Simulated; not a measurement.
# Au2Sb4Ga, PBE: a self-consistent calculation at fixed positions

Program: an electronic-structure code (development build), plane waves with its own PAW datasets. The cell is a crystal's, with a point defect. It was generated, and needn't be a real material.

## Input

Lengths are in Å, energies in eV and positions fractional. Keys for the starting density, mixing and convergence are left out.

```yaml
crystal:
  lattice:
    - [-3.415642, -0.0427, 3.606744]
    - [3.394184, 0.036916, 3.585285]
    - [0.079616, 6.90156, -0.005785]
  atoms:
    - { symbol: Au, position: [0.996583, 0.096308, 0.002179] }
    - { symbol: Au, position: [0.502598, 0.492435, 0.500761] }
    - { symbol: Sb, position: [0.932046, 0.534681, 0.262768] }
    - { symbol: Sb, position: [0.48506, 0.001943, 0.734377] }
    - { symbol: Sb, position: [0.026505, 0.510231, 0.731909] }
    - { symbol: Sb, position: [0.500578, 0.986036, 0.246369] }
    - { symbol: Ga, position: [0.005334, 0.015613, 0.473052] }
kpoints:
  mp_grid: { grid: [4, 4, 3], shift: [0.5, 0.0, 0.5] }
magnetization:
  spin_polarized: false
scf:
  occupations: { method: methfessel_paxton, width: 0.283 }
  lower_state_search: "off"
hamiltonian:
  pseudopotentials: { kind: paw }
  xc: pbe
basis:
  ecutwfc: 420
```

## Result

- Free energy: -56018.1520 eV per cell, -8002.5931 eV per atom (its zero depends on the PAW datasets)
- Energy extrapolated to zero smearing: -56018.1526 eV per cell
- Valence electrons: 111
- k-points at the start of the run: 24
- Spin: not polarised

Electrons near each atom are the smooth valence density's integral over a sphere (radii in Å: Au 1.40, Sb 1.40, Ga 1.40). The spheres may overlap, only waves up to 11 Å⁻¹ are summed, and the values aren't ionic charges.

| Atom | Electrons |
|---|---|
| Au 1 | 17.81 |
| Au 2 | 17.89 |
| Sb 3 | 13.07 |
| Sb 4 | 12.96 |
| Sb 5 | 13.02 |
| Sb 6 | 13.00 |
| Ga 7 | 11.95 |

Long-wave Fourier components of the smooth valence density, as its integral over the cell times exp(-iG·r), in electrons:

| h k l | d, Å | Re | Im |
|---|---|---|---|
| 0 0 1 | 6.900 | -15.3 | -2.27 |
| 1 0 0 | 4.959 | 9.95 | 2.12 |
| 0 1 0 | 4.929 | 8.52 | -6.52 |
| 1 0 -1 | 4.062 | 10.1 | 1.50 |
| 0 1 1 | 4.041 | 19.7 | -8.91 |
| 1 0 1 | 3.993 | 24.4 | -0.76 |
| 0 1 -1 | 3.981 | 14.7 | -4.52 |
| 1 1 0 | 3.596 | -5.35 | -9.74 |
| 0 0 2 | 3.450 | -3.39 | -0.24 |
| 1 -1 0 | 3.404 | -3.77 | 2.38 |
| 1 1 -1 | 3.191 | -4.39 | -4.52 |
| 1 1 1 | 3.187 | -13.0 | -7.51 |
| 1 -1 -1 | 3.081 | -4.69 | 10.9 |
| 1 -1 1 | 3.025 | -13.2 | 4.31 |

This state isn't known to be the ground state.
